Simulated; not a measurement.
# RuO6YSr2, a composed functional: a self-consistent calculation at fixed positions

Program: an electronic-structure code (development build), plane waves with its own PAW datasets. The cell is a known structure type with other elements put in, at an estimated volume. It was generated, and needn't be a real material.

## Input

Lengths are in Å, energies in eV and positions fractional. Keys for the starting density, mixing and convergence are left out.

```yaml
crystal:
  lattice:
    - [0.0, 4.05451664, 4.05451664]
    - [4.05451664, 0.0, 4.05451664]
    - [4.05451664, 4.05451664, 0.0]
  atoms:
    - { symbol: Ru, position: [0.0, 0.0, 0.0] }
    - { symbol: O, position: [0.75, 0.25, 0.25] }
    - { symbol: O, position: [0.25, 0.75, 0.25] }
    - { symbol: O, position: [0.25, 0.75, 0.75] }
    - { symbol: O, position: [0.75, 0.25, 0.75] }
    - { symbol: O, position: [0.25, 0.25, 0.75] }
    - { symbol: O, position: [0.75, 0.75, 0.25] }
    - { symbol: "Y", position: [0.5, 0.5, 0.5] }
    - { symbol: Sr, position: [0.25, 0.25, 0.25] }
    - { symbol: Sr, position: [0.75, 0.75, 0.75] }
kpoints:
  mp_grid: { grid: [4, 4, 4], shift: [0.0, 0.0, 0.0] }
magnetization:
  spin_polarized: false
scf:
  occupations: { method: fermi_dirac }
  lower_state_search: "off"
hamiltonian:
  pseudopotentials: { kind: paw }
  xc: { exchange: { rpw86: 0.9, b88: 0.1 }, correlation: lyp }
basis:
  ecutwfc: 420
```

## Result

- Free energy: -20406.1128 eV per cell, -2040.6113 eV per atom (its zero depends on the PAW datasets)
- Energy extrapolated to zero smearing: -20406.0027 eV per cell
- Valence electrons: 83
- k-points at the start of the run: 8
- Spin: not polarised

Electrons near each atom are the smooth valence density's integral over a sphere (radii in Å: Ru 1.40, O 0.95, Y 1.40, Sr 1.40). The spheres may overlap, only waves up to 11 Å⁻¹ are summed, and the values aren't ionic charges.

| Atom | Electrons |
|---|---|
| Ru 1 | 15.39 |
| O 2 | 5.73 |
| O 3 | 5.73 |
| O 4 | 5.73 |
| O 5 | 5.73 |
| O 6 | 5.73 |
| O 7 | 5.73 |
| Y 8 | 10.06 |
| Sr 9 | 7.99 |
| Sr 10 | 7.99 |

Long-wave Fourier components of the smooth valence density, as the integral over the cell of the density times exp(-iG·r), in electrons:

| h k l | d, Å | Re | Im |
|---|---|---|---|
| 0 0 1 | 4.682 | 4.68 | 0.00 |
| 0 1 0 | 4.682 | 4.68 | 0.00 |
| 1 0 0 | 4.682 | 4.68 | 0.00 |
| 1 1 1 | 4.682 | 4.68 | 0.00 |
| 0 1 1 | 4.054 | 16.8 | 0.00 |
| 1 0 1 | 4.054 | 16.8 | 0.00 |
| 1 1 0 | 4.054 | 16.8 | 0.00 |
| 1 2 1 | 2.867 | 14.1 | 0.00 |
| 2 1 1 | 2.867 | 14.1 | 0.00 |
| 0 1 -1 | 2.867 | 14.1 | 0.00 |
| 1 0 -1 | 2.867 | 14.1 | 0.00 |
| 1 1 2 | 2.867 | 14.1 | 0.00 |
| 1 -1 0 | 2.867 | 14.1 | 0.00 |
| 0 1 2 | 2.445 | 3.52 | 0.00 |

This state isn't known to be the ground state.
